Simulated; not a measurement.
# O6KSc2, PBE: a self-consistent calculation at fixed positions

Program: an electronic-structure code (development build), plane waves with its own PAW datasets. The cell is a known structure type with other elements put in, then strained and with its atoms displaced. It was generated, and needn't be a real material.

## Input

Lengths are in Å, energies in eV and positions fractional. Keys for the starting density, mixing and convergence are left out.

```yaml
crystal:
  lattice:
    - [3.964716, -0.00711, 0.035866]
    - [-0.00711, 3.933158, 0.065072]
    - [0.072119, 0.130845, 8.02832]
  atoms:
    - { symbol: O, position: [0.999849, 0.50005, 0.220486] }
    - { symbol: O, position: [0.998942, 0.496023, 0.77792] }
    - { symbol: O, position: [0.493243, 0.494707, 0.497824] }
    - { symbol: O, position: [0.505137, 0.496816, 0.999796] }
    - { symbol: K, position: [0.00722, 5.0e-06, 0.001148] }
    - { symbol: O, position: [0.502444, 0.997784, 0.220567] }
    - { symbol: O, position: [0.495269, 0.995748, 0.776619] }
    - { symbol: Sc, position: [0.499445, 0.506503, 0.257511] }
    - { symbol: Sc, position: [0.499864, 0.500731, 0.744311] }
kpoints:
  mp_grid: { grid: [5, 5, 3], shift: [0.5, 0.0, 0.0] }
magnetization:
  spin_polarized: false
scf:
  occupations: { method: fermi_dirac, width: 0.0238 }
  lower_state_search: "off"
hamiltonian:
  pseudopotentials: { kind: paw }
  xc: pbe
basis:
  ecutwfc: 420
```

## Result

- Free energy: -9211.7236 eV per cell, -1023.5248 eV per atom (its zero depends on the PAW datasets)
- Energy extrapolated to zero smearing: -9211.7104 eV per cell
- Valence electrons: 67
- k-points at the start of the run: 38
- Spin: not polarised

Electrons near each atom are the smooth valence density's integral over a sphere (radii in Å: O 0.95, K 1.40, Sc 1.40). The spheres may overlap, only waves up to 11 Å⁻¹ are summed, and the values aren't ionic charges.

| Atom | Electrons |
|---|---|
| O 1 | 5.52 |
| O 2 | 5.52 |
| O 3 | 5.53 |
| O 4 | 5.46 |
| K 5 | 7.99 |
| O 6 | 5.53 |
| O 7 | 5.53 |
| Sc 8 | 10.70 |
| Sc 9 | 10.65 |

Long-wave Fourier components of the smooth valence density, as its integral over the cell times exp(-iG·r), in electrons:

| h k l | d, Å | Re | Im |
|---|---|---|---|
| 0 0 1 | 8.024 | 11.4 | -0.10 |
| 0 0 2 | 4.012 | -18.0 | -0.03 |
| 1 0 0 | 3.964 | -19.2 | -0.41 |
| 0 1 0 | 3.932 | -19.1 | 0.16 |
| 1 0 1 | 3.580 | 6.67 | 0.11 |
| 0 1 1 | 3.577 | 6.75 | 0.09 |
| 1 0 -1 | 3.529 | 6.26 | 0.08 |
| 0 1 -1 | 3.486 | 5.97 | 0.05 |
| 0 1 2 | 2.855 | 8.45 | -0.97 |
| 1 0 2 | 2.846 | 8.52 | -0.49 |
| 1 -1 0 | 2.797 | 8.25 | 0.09 |
| 1 0 -2 | 2.795 | 8.21 | 0.07 |
| 1 1 0 | 2.786 | 8.22 | -0.56 |
| 0 1 -2 | 2.763 | 8.10 | -0.17 |

This state isn't known to be the ground state.
